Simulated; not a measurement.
# NiO3La, r2SCAN with spin-orbit coupling: a self-consistent calculation at fixed positions

Program: an electronic-structure code (development build), plane waves with its own PAW datasets. The cell is a known structure type with other elements put in, then strained and with its atoms displaced. It was generated, and needn't be a real material.

## Input

Lengths are in Å, energies in eV and positions fractional. Keys for the starting density, mixing and convergence are left out.

```yaml
crystal:
  lattice:
    - [3.898677, 0.021626, 0.021947]
    - [0.021626, 3.94053, 0.024572]
    - [0.021947, 0.024572, 3.939704]
  atoms:
    - { symbol: Ni, position: [0.497607, 0.498864, 0.50228], spin: 2, spin_axis: [0.00557, 0.00624, 0.99997] }
    - { symbol: O, position: [0.498874, 0.509623, 0.001363] }
    - { symbol: O, position: [0.99921, 0.499199, 0.498843] }
    - { symbol: O, position: [0.50156, 0.00384, 0.495588] }
    - { symbol: La, position: [0.001569, 0.996648, 0.997407] }
kpoints:
  mp_grid: { grid: [5, 5, 5], shift: [0.5, 0.0, 0.0] }
magnetization:
  noncollinear: true
  spin_orbit: true
scf:
  occupations: { method: fermi_dirac }
hamiltonian:
  pseudopotentials: { kind: paw_fr }
  xc: r2scan
basis:
  ecutwfc: 500
```

## Result

- Free energy: -13804.3817 eV per cell, -2760.8763 eV per atom (its zero depends on the PAW datasets)
- Energy extrapolated to zero smearing: -13804.3682 eV per cell
- Valence electrons: 47
- k-points at the start of the run: 125
- Spin: spinor wavefunctions
- Total spin moment of the cell: about (0.0, 0.0, 1.0) μB

Electrons near each atom are the smooth valence density's integral over a sphere (radii in Å: Ni 1.38, O 0.95, La 1.40). The spheres may overlap, only waves up to 11 Å⁻¹ are summed, and the values aren't ionic charges. The spin moments are the program's own, under a smooth weight round each atom that overlaps its neighbours', so an atom can show some of a neighbour's spin and they needn't add up to the total.

| Atom | Electrons | Spin moment (x, y, z), μB |
|---|---|---|
| Ni 1 | 18.25 | 0.01, 0.01, 1.05 |
| O 2 | 5.68 | 0.00, 0.00, 0.05 |
| O 3 | 5.68 | 0.00, 0.00, 0.05 |
| O 4 | 5.68 | 0.00, 0.00, 0.05 |
| La 5 | 8.01 | 0.00, 0.00, 0.00 |

Long-wave Fourier components of the smooth valence density, as the integral over the cell of the density times exp(-iG·r), in electrons:

| h k l | d, Å | Re | Im |
|---|---|---|---|
| 0 1 0 | 3.940 | -14.3 | 0.18 |
| 0 0 1 | 3.939 | -14.3 | 0.08 |
| 1 0 0 | 3.898 | -14.3 | -0.24 |
| 0 1 1 | 2.803 | 12.1 | 0.38 |
| 1 1 0 | 2.787 | 12.1 | 0.20 |
| 1 0 1 | 2.786 | 12.1 | 0.06 |
| 0 1 -1 | 2.769 | 12.0 | 0.74 |
| 1 -1 0 | 2.756 | 12.0 | 0.22 |
| 1 0 -1 | 2.756 | 12.0 | 0.07 |
| 1 1 1 | 2.293 | 1.47 | -0.21 |
| 1 -1 -1 | 2.259 | 1.30 | -0.16 |
| 1 -1 1 | 2.257 | 1.29 | 0.43 |
| 1 1 -1 | 2.257 | 1.30 | -0.80 |
| 0 2 0 | 1.970 | 20.4 | -0.27 |

This state isn't known to be the ground state.
